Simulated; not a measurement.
# Yb4Rh4Al4, a composed functional: a self-consistent calculation at fixed positions

Program: an electronic-structure code (development build), plane waves with its own PAW datasets. The cell is strained, with displaced atoms. It was generated, and needn't be a real material.

## Input

Lengths are in Å, energies in eV and positions fractional. Keys for the starting density, mixing and convergence are left out.

```yaml
crystal:
  lattice:
    - [6.666088, 0.064148, -0.084803]
    - [0.039147, 4.099991, -0.010762]
    - [-0.099002, -0.020588, 7.776083]
  atoms:
    - { symbol: Yb, position: [0.022666, 0.249256, 0.705637] }
    - { symbol: Yb, position: [0.456439, 0.777389, 0.15038] }
    - { symbol: Yb, position: [0.521647, 0.191686, 0.82366] }
    - { symbol: Yb, position: [0.957882, 0.781927, 0.325331] }
    - { symbol: Rh, position: [0.234999, 0.243868, 0.362267] }
    - { symbol: Rh, position: [0.219014, 0.717272, 0.888194] }
    - { symbol: Rh, position: [0.758298, 0.246557, 0.159804] }
    - { symbol: Rh, position: [0.736431, 0.7483, 0.603248] }
    - { symbol: Al, position: [0.154332, 0.225523, 0.04203] }
    - { symbol: Al, position: [0.383609, 0.721808, 0.568757] }
    - { symbol: Al, position: [0.628005, 0.294898, 0.454624] }
    - { symbol: Al, position: [0.840523, 0.739648, 0.93558] }
kpoints:
  mp_grid: { grid: [3, 5, 3], shift: [0.5, 0.5, 0.0] }
magnetization:
  spin_polarized: false
scf:
  occupations: { method: gaussian, width: 0.1081 }
  lower_state_search: "off"
hamiltonian:
  pseudopotentials: { kind: paw }
  xc: { exchange: slater, correlation: lyp }
basis:
  ecutwfc: 420
```

## Result

- Free energy: -80785.1977 eV per cell, -6732.0998 eV per atom (its zero depends on the PAW datasets)
- Energy extrapolated to zero smearing: -80785.1733 eV per cell
- Valence electrons: 176
- k-points at the start of the run: 23
- Spin: not polarised

Electrons near each atom are the smooth valence density's integral over a sphere (radii in Å: Yb 1.40, Rh 1.40, Al 1.40). The spheres may overlap, only waves up to 11 Å⁻¹ are summed, and the values aren't ionic charges.

| Atom | Electrons |
|---|---|
| Yb 1 | 22.28 |
| Yb 2 | 22.31 |
| Yb 3 | 22.26 |
| Yb 4 | 22.34 |
| Rh 5 | 16.34 |
| Rh 6 | 16.65 |
| Rh 7 | 16.41 |
| Rh 8 | 16.62 |
| Al 9 | 2.55 |
| Al 10 | 2.33 |
| Al 11 | 2.55 |
| Al 12 | 2.25 |

Long-wave Fourier components of the smooth valence density, as its integral over the cell times exp(-iG·r), in electrons:

| h k l | d, Å | Re | Im |
|---|---|---|---|
| 0 0 1 | 7.774 | 4.50 | -1.50 |
| 1 0 0 | 6.664 | 3.20 | 0.10 |
| 1 0 -1 | 5.124 | -30.8 | -8.13 |
| 1 0 1 | 4.997 | -26.4 | -10.0 |
| 0 1 0 | 4.099 | 11.5 | 0.35 |
| 0 0 2 | 3.887 | -42.5 | 3.83 |
| 0 1 -1 | 3.634 | -25.1 | 2.76 |
| 0 1 1 | 3.619 | 28.3 | -1.66 |
| 1 1 0 | 3.522 | -6.64 | 0.98 |
| 1 -1 0 | 3.462 | -5.03 | 4.57 |
| 1 0 -2 | 3.395 | -41.4 | -13.2 |
| 2 0 0 | 3.332 | 17.5 | 0.77 |
| 1 0 2 | 3.321 | 22.2 | 8.35 |
| 1 1 -1 | 3.229 | 29.5 | 6.70 |

This state isn't known to be the ground state.
